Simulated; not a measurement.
# Cl2H2, r2SCAN: a self-consistent calculation at fixed positions

Program: an electronic-structure code (development build), plane waves with its own PAW datasets. The cell is a crystal's, with a point defect. It was generated, and needn't be a real material.

## Input

Lengths are in Å, energies in eV and positions fractional. Keys for the starting density, mixing and convergence are left out.

```yaml
crystal:
  lattice:
    - [-2.806596, 5.616705, 2.802552]
    - [2.809744, 0.000225, 2.80525]
    - [2.80779, 2.80786, 0.002179]
  atoms:
    - { symbol: Cl, position: [0.00373, 0.002787, 0.986977] }
    - { symbol: H, position: [0.498928, 0.491895, 0.999289] }
    - { symbol: H, position: [0.252053, 0.757848, 0.505432] }
    - { symbol: Cl, position: [0.747393, 0.25223, 0.492304] }
kpoints:
  mp_grid: { grid: [3, 5, 6], shift: [0.5, 0.5, 0.0] }
magnetization:
  spin_polarized: false
scf:
  occupations: { method: fermi_dirac }
  lower_state_search: "off"
hamiltonian:
  pseudopotentials: { kind: paw }
  xc: r2scan
basis:
  ecutwfc: 500
```

## Result

- Free energy: -2192.6401 eV per cell, -548.1600 eV per atom (its zero depends on the PAW datasets)
- Energy extrapolated to zero smearing: -2192.5899 eV per cell
- Valence electrons: 16
- k-points at the start of the run: 46
- Spin: not polarised

Electrons near each atom are the smooth valence density's integral over a sphere (radii in Å: Cl 1.28, H 0.66). The spheres may overlap, only waves up to 11 Å⁻¹ are summed, and the values aren't ionic charges.

| Atom | Electrons |
|---|---|
| Cl 1 | 5.90 |
| H 2 | 0.34 |
| H 3 | 0.34 |
| Cl 4 | 5.90 |

Long-wave Fourier components of the smooth valence density, as its integral over the cell times exp(-iG·r), in electrons:

| h k l | d, Å | Re | Im |
|---|---|---|---|
| 1 0 0 | 6.480 | 5.08 | 5.05 |
| 0 1 1 | 3.387 | 3.25 | 3.67 |
| 1 0 1 | 3.385 | 3.71 | -3.20 |
| 0 1 0 | 3.383 | 3.41 | -3.53 |
| 1 -1 0 | 3.242 | 0.00 | -0.24 |
| 2 0 0 | 3.240 | 0.00 | -0.46 |
| 0 0 1 | 3.239 | -0.01 | 0.20 |
| 2 0 1 | 2.808 | 6.96 | 0.33 |
| 1 -1 -1 | 2.808 | 6.97 | -0.31 |
| 1 1 0 | 2.804 | 6.96 | -0.12 |
| 2 -1 0 | 2.577 | 2.35 | -2.30 |
| 2 1 1 | 2.576 | 2.46 | -2.21 |
| 1 0 -1 | 2.573 | 2.12 | -2.51 |
| 3 0 1 | 2.162 | 1.27 | 1.48 |

This state isn't known to be the ground state.
